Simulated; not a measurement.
# Cu4Li4N4, PBE +U: a self-consistent calculation at fixed positions

Program: an electronic-structure code (development build), plane waves with its own PAW datasets. The cell is a known structure type with other elements put in, at an estimated volume. It was generated, and needn't be a real material.

## Input

Lengths are in Å, energies in eV and positions fractional. Keys for the starting density, mixing and convergence are left out.

```yaml
crystal:
  lattice:
    - [7.02167709, 0.0, 0.0]
    - [0.0, 3.43983336, 0.0]
    - [0.0, 0.0, 4.9183323]
  atoms:
    - { symbol: Cu, position: [0.1442, 0.25, 0.0203], spin: 1.0 }
    - { symbol: Cu, position: [0.3558, 0.75, 0.5203], spin: 1.0 }
    - { symbol: Cu, position: [0.6442, 0.25, 0.4797], spin: 1.0 }
    - { symbol: Cu, position: [0.8558, 0.75, 0.9797], spin: 1.0 }
    - { symbol: Li, position: [0.0948, 0.25, 0.5281] }
    - { symbol: Li, position: [0.4052, 0.75, 0.0281] }
    - { symbol: Li, position: [0.5948, 0.25, 0.9719] }
    - { symbol: Li, position: [0.9052, 0.75, 0.4719] }
    - { symbol: "N", position: [0.3792, 0.25, 0.269] }
    - { symbol: "N", position: [0.1208, 0.75, 0.769] }
    - { symbol: "N", position: [0.8792, 0.25, 0.231] }
    - { symbol: "N", position: [0.6208, 0.75, 0.731] }
kpoints:
  mp_grid: { grid: [3, 5, 4], shift: [0.5, 0.5, 0.5] }
magnetization:
  spin_polarized: true
scf:
  occupations: { method: fermi_dirac, width: 0.0328 }
  lower_state_search: "off"
hamiltonian:
  pseudopotentials: { kind: paw }
  xc: pbe
  hubbard:
    projectors: all-electron-ortho-atomic
    sites: [{ species: Cu, l: d, u_eff: 3.64 }]
basis:
  ecutwfc: 420
```

## Result

- Free energy: -28850.3381 eV per cell, -2404.1948 eV per atom (its zero depends on the PAW datasets)
- Energy extrapolated to zero smearing: -28850.3236 eV per cell
- Valence electrons: 108
- k-points at the start of the run: 12
- Spin: collinear
- Total spin moment of the cell: about 0.9 μB

Electrons near each atom are the smooth valence density's integral over a sphere (radii in Å: Cu 1.40, Li 1.40, N 1.02). The spheres may overlap, only waves up to 11 Å⁻¹ are summed, and the values aren't ionic charges. The spin moments are the program's own, from other spheres that don't overlap.

| Atom | Electrons | Spin moment, μB |
|---|---|---|
| Cu 1 | 18.84 | 0.08 |
| Cu 2 | 18.84 | 0.08 |
| Cu 3 | 18.84 | 0.08 |
| Cu 4 | 18.84 | 0.08 |
| Li 5 | 3.50 | 0.00 |
| Li 6 | 3.50 | 0.00 |
| Li 7 | 3.50 | 0.00 |
| Li 8 | 3.50 | 0.00 |
| N 9 | 4.71 | 0.12 |
| N 10 | 4.71 | 0.12 |
| N 11 | 4.71 | 0.12 |
| N 12 | 4.71 | 0.12 |

Long-wave Fourier components of the smooth valence density, as its integral over the cell times exp(-iG·r), in electrons:

| h k l | d, Å | Re | Im |
|---|---|---|---|
| 1 0 1 | 4.028 | 33.8 | 0.00 |
| 1 0 -1 | 4.028 | 33.8 | 0.00 |
| 2 0 0 | 3.511 | -11.0 | 0.00 |
| 2 0 1 | 2.857 | 7.14 | 0.00 |
| 2 0 -1 | 2.857 | -7.14 | 0.00 |
| 0 1 1 | 2.819 | -18.7 | 0.00 |
| 0 1 -1 | 2.819 | 18.7 | 0.00 |
| 1 1 1 | 2.616 | -37.7 | 0.00 |
| 1 1 -1 | 2.616 | -37.7 | 0.00 |
| 1 -1 1 | 2.616 | 37.7 | 0.00 |
| 1 -1 -1 | 2.616 | 37.7 | 0.00 |
| 0 0 2 | 2.459 | 46.3 | 0.00 |
| 2 1 0 | 2.457 | -46.3 | 0.00 |
| 2 -1 0 | 2.457 | 46.3 | 0.00 |

This state isn't known to be the ground state.
